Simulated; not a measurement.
# Ba4Sn2Ga2N2, PBE: a self-consistent calculation at fixed positions

Program: an electronic-structure code (development build), plane waves with its own PAW datasets. The cell is a known structure type with other elements put in, then strained and with its atoms displaced. It was generated, and needn't be a real material.

## Input

Lengths are in Å, energies in eV and positions fractional. Keys for the starting density, mixing and convergence are left out.

```yaml
crystal:
  lattice:
    - [7.122029, -0.012992, -0.02618]
    - [-0.007545, 4.127081, 0.014037]
    - [-2.991417, 0.034784, 8.685434]
  atoms:
    - { symbol: Ba, position: [0.779939, 0.244128, 0.040012] }
    - { symbol: Ba, position: [0.224653, 0.748132, 0.958067] }
    - { symbol: Ba, position: [0.811765, 0.240091, 0.60726] }
    - { symbol: Ba, position: [0.197608, 0.757211, 0.381028] }
    - { symbol: Sn, position: [0.338318, 0.252031, 0.69928] }
    - { symbol: Sn, position: [0.664563, 0.763091, 0.269454] }
    - { symbol: Ga, position: [0.461603, 0.259391, 0.239235] }
    - { symbol: Ga, position: [0.535765, 0.749109, 0.741733] }
    - { symbol: "N", position: [0.175827, 0.237858, 0.180563] }
    - { symbol: "N", position: [0.811131, 0.746219, 0.818879] }
kpoints:
  mp_grid: { grid: [3, 4, 2], shift: [0.0, 0.0, 0.0] }
magnetization:
  spin_polarized: false
scf:
  occupations: { method: fermi_dirac, width: 0.093 }
  lower_state_search: "off"
hamiltonian:
  pseudopotentials: { kind: paw }
  xc: pbe
basis:
  ecutwfc: 420
```

## Result

- Free energy: -44184.8795 eV per cell, -4418.4880 eV per atom (its zero depends on the PAW datasets)
- Energy extrapolated to zero smearing: -44184.8520 eV per cell
- Valence electrons: 104
- k-points at the start of the run: 14
- Spin: not polarised

Electrons near each atom are the smooth valence density's integral over a sphere (radii in Å: Ba 1.40, Sn 1.40, Ga 1.40, N 1.02). The spheres may overlap, only waves up to 11 Å⁻¹ are summed, and the values aren't ionic charges.

| Atom | Electrons |
|---|---|
| Ba 1 | 7.45 |
| Ba 2 | 7.42 |
| Ba 3 | 7.41 |
| Ba 4 | 7.44 |
| Sn 5 | 12.56 |
| Sn 6 | 12.57 |
| Ga 7 | 12.53 |
| Ga 8 | 12.66 |
| N 9 | 4.71 |
| N 10 | 4.74 |

Long-wave Fourier components of the smooth valence density, as its integral over the cell times exp(-iG·r), in electrons:

| h k l | d, Å | Re | Im |
|---|---|---|---|
| 0 0 1 | 8.674 | 2.26 | -0.94 |
| 1 0 0 | 6.725 | -24.0 | -0.12 |
| 1 0 -1 | 6.439 | 1.16 | 1.73 |
| 1 0 1 | 4.628 | 4.20 | 1.18 |
| 1 0 -2 | 4.356 | 28.0 | -4.67 |
| 0 0 2 | 4.337 | -34.0 | -6.07 |
| 0 1 0 | 4.127 | 0.98 | -0.02 |
| 0 1 1 | 3.736 | -5.03 | 0.10 |
| 0 1 -1 | 3.717 | 4.50 | 1.62 |
| 2 0 -1 | 3.554 | 12.7 | -1.99 |
| 1 -1 0 | 3.519 | 11.1 | 1.36 |
| 1 1 0 | 3.516 | -9.95 | 0.27 |
| 1 -1 -1 | 3.485 | 5.46 | 0.07 |
| 1 1 -1 | 3.465 | -6.05 | 0.12 |

This state isn't known to be the ground state.
